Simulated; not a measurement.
# Ga4H4Sr2, PBE: a self-consistent calculation at fixed positions

Program: an electronic-structure code (development build), plane waves with its own PAW datasets. The cell is strained, with displaced atoms. It was generated, and needn't be a real material.

## Input

Lengths are in Å, energies in eV and positions fractional. Keys for the starting density, mixing and convergence are left out.

```yaml
crystal:
  lattice:
    - [6.446234, 3.717186, -0.16417]
    - [-2.213433, 3.829229, -0.012978]
    - [-0.080858, -0.062712, 4.623509]
  atoms:
    - { symbol: Ga, position: [0.156939, 0.53136, 0.458794] }
    - { symbol: Ga, position: [0.660142, 0.00736, 0.472497] }
    - { symbol: Ga, position: [0.331716, 0.034827, 0.498976] }
    - { symbol: Ga, position: [0.852203, 0.482188, 0.533592] }
    - { symbol: H, position: [0.172758, 0.500184, 0.123736] }
    - { symbol: H, position: [0.675458, 0.977217, 0.187651] }
    - { symbol: H, position: [0.323508, 0.020227, 0.937702] }
    - { symbol: H, position: [0.830426, 0.512895, 0.918295] }
    - { symbol: Sr, position: [0.003925, 0.009041, 0.936127] }
    - { symbol: Sr, position: [0.514294, 0.535323, 0.001711] }
kpoints:
  mp_grid: { grid: [3, 4, 4], shift: [0.0, 0.5, 0.5] }
magnetization:
  spin_polarized: false
scf:
  occupations: { method: fermi_dirac }
  lower_state_search: "off"
hamiltonian:
  pseudopotentials: { kind: paw }
  xc: pbe
basis:
  ecutwfc: 420
```

## Result

- Free energy: -22286.5056 eV per cell, -2228.6506 eV per atom (its zero depends on the PAW datasets)
- Energy extrapolated to zero smearing: -22286.5008 eV per cell
- Valence electrons: 76
- k-points at the start of the run: 24
- Spin: not polarised

Electrons near each atom are the smooth valence density's integral over a sphere (radii in Å: Ga 1.40, H 0.66, Sr 1.40). The spheres may overlap, only waves up to 11 Å⁻¹ are summed, and the values aren't ionic charges.

| Atom | Electrons |
|---|---|
| Ga 1 | 12.43 |
| Ga 2 | 12.59 |
| Ga 3 | 12.11 |
| Ga 4 | 12.24 |
| H 5 | 0.70 |
| H 6 | 0.85 |
| H 7 | 0.63 |
| H 8 | 0.66 |
| Sr 9 | 8.09 |
| Sr 10 | 8.01 |

Long-wave Fourier components of the smooth valence density, as its integral over the cell times exp(-iG·r), in electrons:

| h k l | d, Å | Re | Im |
|---|---|---|---|
| 1 0 0 | 7.436 | 1.59 | -0.17 |
| 0 0 1 | 4.620 | -27.5 | -0.44 |
| 0 1 0 | 4.423 | 0.18 | -0.74 |
| 1 0 -1 | 4.004 | 0.99 | -2.72 |
| 1 0 1 | 3.849 | -3.66 | 4.05 |
| 1 -1 0 | 3.803 | -12.5 | -0.63 |
| 1 1 0 | 3.799 | -11.2 | -0.32 |
| 2 0 0 | 3.718 | -6.85 | -1.45 |
| 0 1 -1 | 3.204 | -1.68 | 2.07 |
| 0 1 1 | 3.185 | -0.01 | 3.04 |
| 1 1 -1 | 2.975 | 18.9 | -6.40 |
| 1 -1 -1 | 2.962 | 22.0 | -1.40 |
| 2 0 -1 | 2.961 | 28.5 | -3.77 |
| 1 -1 1 | 2.912 | 33.2 | 4.92 |

This state isn't known to be the ground state.
